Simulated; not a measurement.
# Pd2Pb4, r2SCAN with spin-orbit coupling: a self-consistent calculation at fixed positions

Program: an electronic-structure code (development build), plane waves with its own PAW datasets. The cell is a known structure type with other elements put in, then strained and with its atoms displaced. It was generated, and needn't be a real material.

## Input

Lengths are in Å, energies in eV and positions fractional. Keys for the starting density, mixing and convergence are left out.

```yaml
crystal:
  lattice:
    - [0.062564, 0.095212, 5.597439]
    - [3.570878, -3.703968, 2.777577]
    - [3.413921, 3.609576, -2.696545]
  atoms:
    - { symbol: Pd, position: [0.258179, 0.987244, 0.992064], spin: 1, spin_axis: [0.60392, 0.63854, -0.47702] }
    - { symbol: Pd, position: [0.716648, 0.029254, 0.008542], spin: 1, spin_axis: [0.60392, 0.63854, -0.47702] }
    - { symbol: Pb, position: [0.664218, 0.50735, 0.861038] }
    - { symbol: Pb, position: [0.182546, 0.186496, 0.49394] }
    - { symbol: Pb, position: [0.305225, 0.514486, 0.161731] }
    - { symbol: Pb, position: [0.847584, 0.799399, 0.50762] }
kpoints:
  mp_grid: { grid: [4, 4, 4], shift: [0.5, 0.0, 0.5] }
magnetization:
  noncollinear: true
  spin_orbit: true
scf:
  occupations: { method: gaussian, width: 0.1336 }
hamiltonian:
  pseudopotentials: { kind: paw_fr }
  xc: r2scan
basis:
  ecutwfc: 500
```

## Result

- Free energy: -61507.6100 eV per cell, -10251.2683 eV per atom (its zero depends on the PAW datasets)
- Energy extrapolated to zero smearing: -61507.5926 eV per cell
- Valence electrons: 92
- k-points at the start of the run: 64
- Spin: spinor wavefunctions, with every site's spin moment under 0.01 μB

Electrons near each atom are the smooth valence density's integral over a sphere (radii in Å: Pd 1.40, Pb 1.40). The spheres may overlap, only waves up to 11 Å⁻¹ are summed, and the values aren't ionic charges.

| Atom | Electrons |
|---|---|
| Pd 1 | 17.27 |
| Pd 2 | 17.26 |
| Pb 3 | 12.06 |
| Pb 4 | 12.04 |
| Pb 5 | 12.05 |
| Pb 6 | 12.04 |

Long-wave Fourier components of the smooth valence density, as the integral over the cell of the density times exp(-iG·r), in electrons:

| h k l | d, Å | Re | Im |
|---|---|---|---|
| 0 1 0 | 5.149 | 16.2 | 0.26 |
| 0 0 1 | 5.013 | 21.5 | -0.86 |
| 1 0 0 | 4.538 | -2.47 | -2.11 |
| 1 1 0 | 4.416 | -3.86 | 0.91 |
| 1 1 -1 | 4.392 | 2.89 | -1.58 |
| 1 0 -1 | 4.316 | -4.87 | 2.00 |
| 0 1 -1 | 3.702 | 10.4 | -1.64 |
| 0 1 1 | 3.491 | 9.20 | -0.27 |
| 1 -1 0 | 2.872 | 13.8 | -1.76 |
| 1 0 1 | 2.851 | -23.2 | 0.27 |
| 1 2 -1 | 2.823 | 21.0 | 0.13 |
| 2 1 -1 | 2.797 | 5.45 | -1.55 |
| 1 2 0 | 2.780 | -16.5 | 0.27 |
| 1 1 1 | 2.770 | 23.0 | -1.03 |

This state isn't known to be the ground state.
